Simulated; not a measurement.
# O6Cu3YBa2, a composed functional: a self-consistent calculation at fixed positions

Program: an electronic-structure code (development build), plane waves with its own PAW datasets. The cell is a known structure type with other elements put in, at an estimated volume. It was generated, and needn't be a real material.

## Input

Lengths are in Å, energies in eV and positions fractional. Keys for the starting density, mixing and convergence are left out.

```yaml
crystal:
  lattice:
    - [3.873392, 0.0, 0.0]
    - [0.0, 3.873392, 0.0]
    - [0.0, 0.0, 11.944277]
  atoms:
    - { symbol: O, position: [0.0, 0.0, 0.1521] }
    - { symbol: O, position: [0.0, 0.0, 0.8479] }
    - { symbol: Cu, position: [0.0, 0.0, 0.3636] }
    - { symbol: Cu, position: [0.0, 0.0, 0.6364] }
    - { symbol: "Y", position: [0.5, 0.5, 0.5] }
    - { symbol: Ba, position: [0.5, 0.5, 0.1957] }
    - { symbol: Ba, position: [0.5, 0.5, 0.8043] }
    - { symbol: Cu, position: [0.0, 0.0, 0.0] }
    - { symbol: O, position: [0.0, 0.5, 0.3816] }
    - { symbol: O, position: [0.5, 0.0, 0.3816] }
    - { symbol: O, position: [0.0, 0.5, 0.6184] }
    - { symbol: O, position: [0.5, 0.0, 0.6184] }
kpoints:
  mp_grid: { grid: [5, 5, 2], shift: [0.5, 0.5, 0.0] }
magnetization:
  spin_polarized: false
scf:
  occupations: { method: fermi_dirac }
  lower_state_search: "off"
hamiltonian:
  pseudopotentials: { kind: paw }
  xc: { exchange: { b88: 0.46, pbe: 0.54 }, correlation: vwn5 }
basis:
  ecutwfc: 420
```

## Result

- Free energy: -39398.0300 eV per cell, -3283.1692 eV per atom (its zero depends on the PAW datasets)
- Energy extrapolated to zero smearing: -39397.9733 eV per cell
- Valence electrons: 124
- k-points at the start of the run: 12
- Spin: not polarised

Electrons near each atom are the smooth valence density's integral over a sphere (radii in Å: O 0.95, Cu 1.40, Y 1.40, Ba 1.40). The spheres may overlap, only waves up to 11 Å⁻¹ are summed, and the values aren't ionic charges.

| Atom | Electrons |
|---|---|
| O 1 | 5.67 |
| O 2 | 5.67 |
| Cu 3 | 19.13 |
| Cu 4 | 19.13 |
| Y 5 | 8.93 |
| Ba 6 | 7.41 |
| Ba 7 | 7.41 |
| Cu 8 | 19.15 |
| O 9 | 5.74 |
| O 10 | 5.74 |
| O 11 | 5.74 |
| O 12 | 5.74 |

Long-wave Fourier components of the smooth valence density, as its integral over the cell times exp(-iG·r), in electrons:

| h k l | d, Å | Re | Im |
|---|---|---|---|
| 0 0 1 | 11.944 | -20.5 | 0.00 |
| 0 0 2 | 5.972 | 7.92 | 0.00 |
| 0 0 3 | 3.981 | 29.9 | 0.00 |
| 0 1 0 | 3.873 | 41.4 | 0.00 |
| 1 0 0 | 3.873 | 41.4 | 0.00 |
| 0 1 1 | 3.684 | 4.47 | 0.00 |
| 0 1 -1 | 3.684 | 4.47 | 0.00 |
| 1 0 1 | 3.684 | 4.47 | 0.00 |
| 1 0 -1 | 3.684 | 4.47 | 0.00 |
| 0 1 2 | 3.250 | 8.01 | 0.00 |
| 0 1 -2 | 3.250 | 8.01 | 0.00 |
| 1 0 2 | 3.250 | 8.01 | 0.00 |
| 1 0 -2 | 3.250 | 8.01 | 0.00 |
| 0 0 4 | 2.986 | -31.6 | 0.00 |

This state isn't known to be the ground state.
